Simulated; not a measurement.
# Ba2FeMoO6, a composed functional: a self-consistent calculation at fixed positions

Program: an electronic-structure code (development build), plane waves with its own PAW datasets. The cell is strained, with displaced atoms. It was generated, and needn't be a real material.

## Input

Lengths are in Å, energies in eV and positions fractional. Keys for the starting density, mixing and convergence are left out.

```yaml
crystal:
  lattice:
    - [-0.060654, 4.100158, 3.912664]
    - [4.070786, -0.068481, 3.920492]
    - [4.112974, 4.150173, -0.110669]
  atoms:
    - { symbol: Ba, position: [0.219512, 0.283949, 0.244048] }
    - { symbol: Ba, position: [0.769926, 0.737037, 0.731974] }
    - { symbol: Fe, position: [0.489942, 0.499123, 0.528277] }
    - { symbol: Mo, position: [0.026732, 0.012157, 0.974296] }
    - { symbol: O, position: [0.786878, 0.229632, 0.212608] }
    - { symbol: O, position: [0.263438, 0.746611, 0.25477] }
    - { symbol: O, position: [0.235167, 0.760765, 0.765037] }
    - { symbol: O, position: [0.791473, 0.252359, 0.724745] }
    - { symbol: O, position: [0.244115, 0.24634, 0.761958] }
    - { symbol: O, position: [0.727482, 0.749358, 0.255777] }
kpoints:
  mp_grid: { grid: [2, 2, 2], shift: [0, 0, 0] }
magnetization:
  spin_polarized: false
scf:
  occupations: { method: fermi_dirac }
hamiltonian:
  pseudopotentials: { kind: paw }
  xc: { preset: r2scan0, exx: 0.081 }
basis:
  ecutwfc: 500
```

## Result

The hybrid ran on the mesh above. Its free energy and density were then corrected to a 4×4×4 mesh, by adding the change that an r2SCAN run showed between the two meshes.

- Free energy: -24799.2248 eV per cell, -2479.9225 eV per atom (its zero depends on the PAW datasets)
- Valence electrons: 86
- k-points at the start of the run: 8
- Spin: not polarised

Electrons near each atom are the smooth valence density's integral over a sphere (radii in Å: Ba 1.40, Fe 1.40, Mo 1.40, O 0.95). The spheres may overlap, only waves up to 11 Å⁻¹ are summed, and the values aren't ionic charges.

| Atom | Electrons |
|---|---|
| Ba 1 | 7.40 |
| Ba 2 | 7.38 |
| Fe 3 | 15.81 |
| Mo 4 | 13.43 |
| O 5 | 5.73 |
| O 6 | 5.66 |
| O 7 | 5.75 |
| O 8 | 5.72 |
| O 9 | 5.83 |
| O 10 | 5.67 |

Long-wave Fourier components of the smooth valence density, as its integral over the cell times exp(-iG·r), in electrons:

| h k l | d, Å | Re | Im |
|---|---|---|---|
| 0 0 1 | 4.793 | -2.61 | 3.91 |
| 0 1 0 | 4.725 | -4.08 | -0.58 |
| 1 0 0 | 4.714 | 0.73 | -2.76 |
| 1 1 1 | 4.620 | -2.35 | 0.72 |
| 1 0 1 | 4.158 | 22.3 | -1.22 |
| 0 1 1 | 4.121 | 22.7 | -2.30 |
| 1 1 0 | 3.970 | 21.7 | -4.28 |
| 1 -1 0 | 2.934 | 16.1 | 3.73 |
| 1 1 2 | 2.920 | 15.8 | -2.45 |
| 0 1 -1 | 2.914 | 15.5 | -1.04 |
| 1 0 -1 | 2.896 | 15.3 | -2.09 |
| 2 1 1 | 2.830 | 15.5 | -0.95 |
| 1 2 1 | 2.823 | 15.2 | -4.35 |
| 1 0 2 | 2.518 | -1.27 | 3.90 |

This state isn't known to be the ground state.
